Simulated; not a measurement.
# ZnO4C4H4, PBE: a self-consistent calculation at fixed positions

Program: an electronic-structure code (development build), plane waves with its own PAW datasets. The cell is strained, with displaced atoms. It was generated, and needn't be a real material.

## Input

Lengths are in Å, energies in eV and positions fractional. Keys for the starting density, mixing and convergence are left out.

```yaml
crystal:
  lattice:
    - [3.842885, 3.022025, -0.00031]
    - [3.851943, -3.033506, 0.003593]
    - [2.011318, 0.000863, -6.012415]
  atoms:
    - { symbol: Zn, position: [0.997767, 0.004744, 0.997266] }
    - { symbol: O, position: [0.804255, 0.199015, 0.749984] }
    - { symbol: O, position: [0.799288, 0.189326, 0.252549] }
    - { symbol: C, position: [0.390393, 0.414078, 0.585712] }
    - { symbol: C, position: [0.588264, 0.607208, 0.413143] }
    - { symbol: H, position: [0.233784, 0.541161, 0.664972] }
    - { symbol: H, position: [0.46258, 0.770694, 0.328376] }
    - { symbol: H, position: [0.302891, 0.299701, 0.500975] }
    - { symbol: H, position: [0.693331, 0.702739, 0.502436] }
    - { symbol: C, position: [0.547176, 0.189592, 0.759153] }
    - { symbol: C, position: [0.808484, 0.46289, 0.244807] }
    - { symbol: O, position: [0.407808, 0.015596, 0.90068] }
    - { symbol: O, position: [0.987255, 0.593493, 0.101113] }
kpoints:
  mp_grid: { grid: [4, 4, 3], shift: [0.5, 0.5, 0.5] }
magnetization:
  spin_polarized: false
scf:
  occupations: { method: fermi_dirac }
  lower_state_search: "off"
hamiltonian:
  pseudopotentials: { kind: paw }
  xc: pbe
basis:
  ecutwfc: 420
```

## Result

- Free energy: -6655.5325 eV per cell, -511.9640 eV per atom (its zero depends on the PAW datasets)
- Energy extrapolated to zero smearing: -6655.5325 eV per cell
- Valence electrons: 56
- k-points at the start of the run: 24
- Spin: not polarised

Electrons near each atom are the smooth valence density's integral over a sphere (radii in Å: Zn 1.40, O 0.95, C 1.06, H 0.66). The spheres may overlap, only waves up to 11 Å⁻¹ are summed, and the values aren't ionic charges.

| Atom | Electrons |
|---|---|
| Zn 1 | 11.74 |
| O 2 | 5.98 |
| O 3 | 5.85 |
| C 4 | 4.73 |
| C 5 | 4.76 |
| H 6 | 1.02 |
| H 7 | 0.97 |
| H 8 | 0.89 |
| H 9 | 0.87 |
| C 10 | 5.58 |
| C 11 | 5.33 |
| O 12 | 5.98 |
| O 13 | 5.97 |

Long-wave Fourier components of the smooth valence density, as its integral over the cell times exp(-iG·r), in electrons:

| h k l | d, Å | Re | Im |
|---|---|---|---|
| 0 0 1 | 6.013 | 11.3 | 0.09 |
| 0 1 0 | 4.668 | 6.31 | -10.0 |
| 1 0 0 | 4.653 | 6.00 | 10.1 |
| 0 1 1 | 4.111 | 21.6 | 8.99 |
| 1 0 1 | 4.105 | 21.2 | -8.98 |
| 1 1 1 | 3.679 | -4.25 | 0.24 |
| 1 1 0 | 3.649 | 10.7 | 0.23 |
| 0 1 -1 | 3.373 | 8.30 | -6.49 |
| 1 0 -1 | 3.364 | 8.37 | 6.06 |
| 1 -1 0 | 3.028 | -2.38 | -0.97 |
| 0 0 2 | 3.007 | 0.99 | 0.46 |
| 0 1 2 | 2.797 | 5.01 | 18.9 |
| 1 0 2 | 2.797 | 4.48 | -18.8 |
| 1 1 2 | 2.796 | 5.63 | 0.07 |

This state isn't known to be the ground state.
